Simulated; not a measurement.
# Sr4Fe4O8, a composed functional: a self-consistent calculation at fixed positions

Program: an electronic-structure code (development build), plane waves with its own PAW datasets. The cell is strained, with displaced atoms. It was generated, and needn't be a real material.

## Input

Lengths are in Å, energies in eV and positions fractional. Keys for the starting density, mixing and convergence are left out.

```yaml
crystal:
  lattice:
    - [8.29882, -0.065616, 0.003129]
    - [-0.031446, 4.06424, 3.595461]
    - [0.03417, -4.011799, 3.535229]
  atoms:
    - { symbol: Sr, position: [0.244645, 0.494028, 0.997325] }
    - { symbol: Sr, position: [0.24772, 0.000571, 0.502833] }
    - { symbol: Sr, position: [0.748651, 0.498055, 0.990572] }
    - { symbol: Sr, position: [0.747981, 0.998866, 0.494147] }
    - { symbol: Fe, position: [0.00085, 0.999508, 0.992394], spin: 4.0 }
    - { symbol: Fe, position: [0.001453, 0.51208, 0.498833], spin: -4.0 }
    - { symbol: Fe, position: [0.497847, 0.00692, 0.005258], spin: -4.0 }
    - { symbol: Fe, position: [0.499164, 0.494958, 0.511324], spin: 4.0 }
    - { symbol: O, position: [0.254121, 0.001023, 0.996506] }
    - { symbol: O, position: [0.243523, 0.497991, 0.49388] }
    - { symbol: O, position: [0.745458, 0.995857, 0.995193] }
    - { symbol: O, position: [0.749107, 0.501279, 0.499848] }
    - { symbol: O, position: [0.002375, 0.749603, 0.247149] }
    - { symbol: O, position: [0.003741, 0.254404, 0.750495] }
    - { symbol: O, position: [0.500684, 0.75272, 0.246898] }
    - { symbol: O, position: [0.5054, 0.234794, 0.748366] }
kpoints:
  mp_grid: { grid: [2, 4, 4], shift: [0.0, 0.0, 0.5] }
magnetization:
  spin_polarized: true
scf:
  occupations: { method: fermi_dirac }
hamiltonian:
  pseudopotentials: { kind: paw }
  xc:
    exchange: { pbe: { weight: 1.0, kappa: 0.904, mu: 0.234 } }
    correlation: { pbe: { weight: 1.0, beta: 0.0751 } }
basis:
  ecutwfc: 420
```

## Result

- Free energy: -36707.6214 eV per cell, -2294.2263 eV per atom (its zero depends on the PAW datasets)
- Energy extrapolated to zero smearing: -36707.5985 eV per cell
- Valence electrons: 152
- k-points at the start of the run: 16
- Spin: collinear
- Total spin moment of the cell: about 0.0 μB

Electrons near each atom are the smooth valence density's integral over a sphere (radii in Å: Sr 1.40, Fe 1.40, O 0.95). The spheres may overlap, only waves up to 11 Å⁻¹ are summed, and the values aren't ionic charges. The spin moments are the program's own, from other spheres that don't overlap.

| Atom | Electrons | Spin moment, μB |
|---|---|---|
| Sr 1 | 8.06 | 0.00 |
| Sr 2 | 8.06 | 0.00 |
| Sr 3 | 8.05 | 0.00 |
| Sr 4 | 8.05 | 0.00 |
| Fe 5 | 15.45 | 3.15 |
| Fe 6 | 15.57 | -3.13 |
| Fe 7 | 15.66 | -3.08 |
| Fe 8 | 15.40 | 3.15 |
| O 9 | 5.63 | -0.01 |
| O 10 | 5.63 | -0.02 |
| O 11 | 5.62 | 0.01 |
| O 12 | 5.62 | 0.01 |
| O 13 | 5.64 | -0.02 |
| O 14 | 5.64 | 0.02 |
| O 15 | 5.62 | -0.02 |
| O 16 | 5.66 | 0.01 |

Long-wave Fourier components of the smooth valence density, as its integral over the cell times exp(-iG·r), in electrons:

| h k l | d, Å | Re | Im |
|---|---|---|---|
| 1 0 0 | 8.298 | 0.12 | -0.48 |
| 0 1 0 | 5.384 | 0.51 | -0.16 |
| 0 0 1 | 5.306 | 0.18 | 1.58 |
| 1 -1 0 | 4.538 | -0.95 | -2.06 |
| 1 1 0 | 4.496 | -1.79 | 1.96 |
| 1 0 1 | 4.493 | -0.57 | -0.01 |
| 1 0 -1 | 4.447 | -0.01 | -0.14 |
| 2 0 0 | 4.149 | 26.7 | -2.11 |
| 0 1 -1 | 4.037 | 26.7 | -0.60 |
| 1 -1 1 | 3.654 | 0.58 | 1.92 |
| 1 1 -1 | 3.608 | -1.08 | -2.70 |
| 0 1 1 | 3.565 | 66.4 | -1.39 |
| 2 -1 0 | 3.303 | 0.74 | 0.59 |
| 2 0 1 | 3.286 | 0.54 | 1.12 |

This state isn't known to be the ground state.
